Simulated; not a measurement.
# O4K2F2S2, a composed functional: a self-consistent calculation at fixed positions

Program: an electronic-structure code (development build), plane waves with its own PAW datasets. The cell is strained, with displaced atoms. It was generated, and needn't be a real material.

## Input

Lengths are in Å, energies in eV and positions fractional. Keys for the starting density, mixing and convergence are left out.

```yaml
crystal:
  lattice:
    - [6.920979, -0.063053, 0.012312]
    - [-0.051288, 5.637434, -0.042117]
    - [-1.402306, -0.02015, 4.394859]
  atoms:
    - { symbol: O, position: [0.680593, 0.040665, 0.35715] }
    - { symbol: O, position: [0.313078, 0.547592, 0.661775] }
    - { symbol: O, position: [0.314116, 0.979846, 0.675278] }
    - { symbol: O, position: [0.702689, 0.47068, 0.32591] }
    - { symbol: K, position: [0.275523, 0.229808, 0.171532] }
    - { symbol: K, position: [0.703436, 0.710335, 0.857603] }
    - { symbol: F, position: [0.882296, 0.263959, 0.771662] }
    - { symbol: F, position: [0.125532, 0.753884, 0.196087] }
    - { symbol: S, position: [0.818835, 0.227584, 0.432029] }
    - { symbol: S, position: [0.156819, 0.772356, 0.554236] }
kpoints:
  mp_grid: { grid: [2, 2, 3], shift: [0, 0, 0] }
magnetization:
  spin_polarized: false
scf:
  occupations: { method: cold, width: 0.1506 }
hamiltonian:
  pseudopotentials: { kind: paw }
  xc:
    exchange: pbe
    correlation: pbe
    exx: { coeff: 0.338, omega: 0.173 }
basis:
  ecutwfc: 420
```

## Result

The hybrid ran on the mesh above. Its free energy and density were then corrected to a 3×3×4 mesh, by adding the change that a PBE run showed between the two meshes.

- Free energy: -8767.9701 eV per cell, -876.7970 eV per atom (its zero depends on the PAW datasets)
- Valence electrons: 68
- k-points at the start of the run: 8
- Spin: not polarised

Electrons near each atom are the smooth valence density's integral over a sphere (radii in Å: O 0.95, K 1.40, F 0.96, S 1.32). The spheres may overlap, only waves up to 11 Å⁻¹ are summed, and the values aren't ionic charges.

| Atom | Electrons |
|---|---|
| O 1 | 6.09 |
| O 2 | 5.71 |
| O 3 | 5.82 |
| O 4 | 5.80 |
| K 5 | 7.83 |
| K 6 | 7.84 |
| F 7 | 6.94 |
| F 8 | 6.84 |
| S 9 | 8.87 |
| S 10 | 7.20 |

Long-wave Fourier components of the smooth valence density, as its integral over the cell times exp(-iG·r), in electrons:

| h k l | d, Å | Re | Im |
|---|---|---|---|
| 1 0 0 | 6.596 | 2.14 | -0.02 |
| 0 1 0 | 5.636 | -0.06 | -0.25 |
| 0 0 1 | 4.397 | -7.91 | -0.37 |
| 1 -1 0 | 4.332 | -6.62 | -2.71 |
| 1 0 -1 | 4.309 | 0.54 | -0.15 |
| 1 1 0 | 4.239 | 6.24 | -3.90 |
| 0 1 -1 | 3.492 | 2.19 | 3.48 |
| 0 1 1 | 3.442 | -5.71 | 0.55 |
| 1 1 -1 | 3.424 | -20.8 | -2.77 |
| 1 -1 -1 | 3.423 | 20.5 | -1.55 |
| 2 0 0 | 3.298 | -25.5 | -1.14 |
| 1 0 1 | 3.235 | 2.22 | -1.24 |
| 2 0 -1 | 3.132 | 19.9 | -3.52 |
| 2 -1 0 | 2.874 | -14.6 | -1.25 |

This state isn't known to be the ground state.
